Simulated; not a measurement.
# Na2, BLYP: a self-consistent calculation at fixed positions

Program: an electronic-structure code (development build), plane waves with its own PAW datasets. The cell is a known structure type with other elements put in, then strained and with its atoms displaced. It was generated, and needn't be a real material.

## Input

Lengths are in Å, energies in eV and positions fractional. Keys for the starting density, mixing and convergence are left out.

```yaml
crystal:
  lattice:
    - [3.21825, -0.03475, 0.003945]
    - [-1.639219, 2.733485, -0.018799]
    - [0.006229, -0.030678, 5.144396]
  atoms:
    - { symbol: Na, position: [0.379549, 0.675269, 0.257189] }
    - { symbol: Na, position: [0.642674, 0.358879, 0.708092] }
kpoints:
  mp_grid: { grid: [7, 7, 4], shift: [0.5, 0.0, 0.0] }
magnetization:
  spin_polarized: false
scf:
  occupations: { method: fermi_dirac, width: 0.0352 }
  lower_state_search: "off"
hamiltonian:
  pseudopotentials: { kind: paw }
  xc: blyp
basis:
  ecutwfc: 420
```

## Result

- Free energy: -2978.0531 eV per cell, -1489.0266 eV per atom (its zero depends on the PAW datasets)
- Energy extrapolated to zero smearing: -2978.0514 eV per cell
- Valence electrons: 18
- k-points at the start of the run: 99
- Spin: not polarised

Electrons near each atom are the smooth valence density's integral over a sphere (radii in Å: Na 1.40). The spheres may overlap, only waves up to 11 Å⁻¹ are summed, and the values aren't ionic charges.

| Atom | Electrons |
|---|---|
| Na 1 | 8.41 |
| Na 2 | 8.41 |

Long-wave Fourier components of the smooth valence density, as its integral over the cell times exp(-iG·r), in electrons:

| h k l | d, Å | Re | Im |
|---|---|---|---|
| 0 0 1 | 5.144 | -2.41 | -0.26 |
| 1 -1 0 | 2.795 | -3.17 | -0.12 |
| 1 0 0 | 2.742 | -8.59 | 0.60 |
| 0 1 0 | 2.716 | -6.87 | 0.74 |
| 0 0 2 | 2.572 | -11.5 | -2.55 |
| 1 -1 1 | 2.465 | 11.9 | 1.76 |
| 1 -1 -1 | 2.448 | -11.1 | 0.80 |
| 1 0 -1 | 2.424 | 9.81 | -1.77 |
| 1 0 1 | 2.416 | -7.47 | -0.29 |
| 0 1 -1 | 2.413 | -8.72 | 1.92 |
| 0 1 1 | 2.389 | 10.9 | 0.02 |
| 1 -1 2 | 1.901 | -0.57 | -0.15 |
| 1 -1 -2 | 1.885 | 5.29 | -0.97 |
| 1 0 -2 | 1.880 | 4.11 | -1.22 |

This state isn't known to be the ground state.
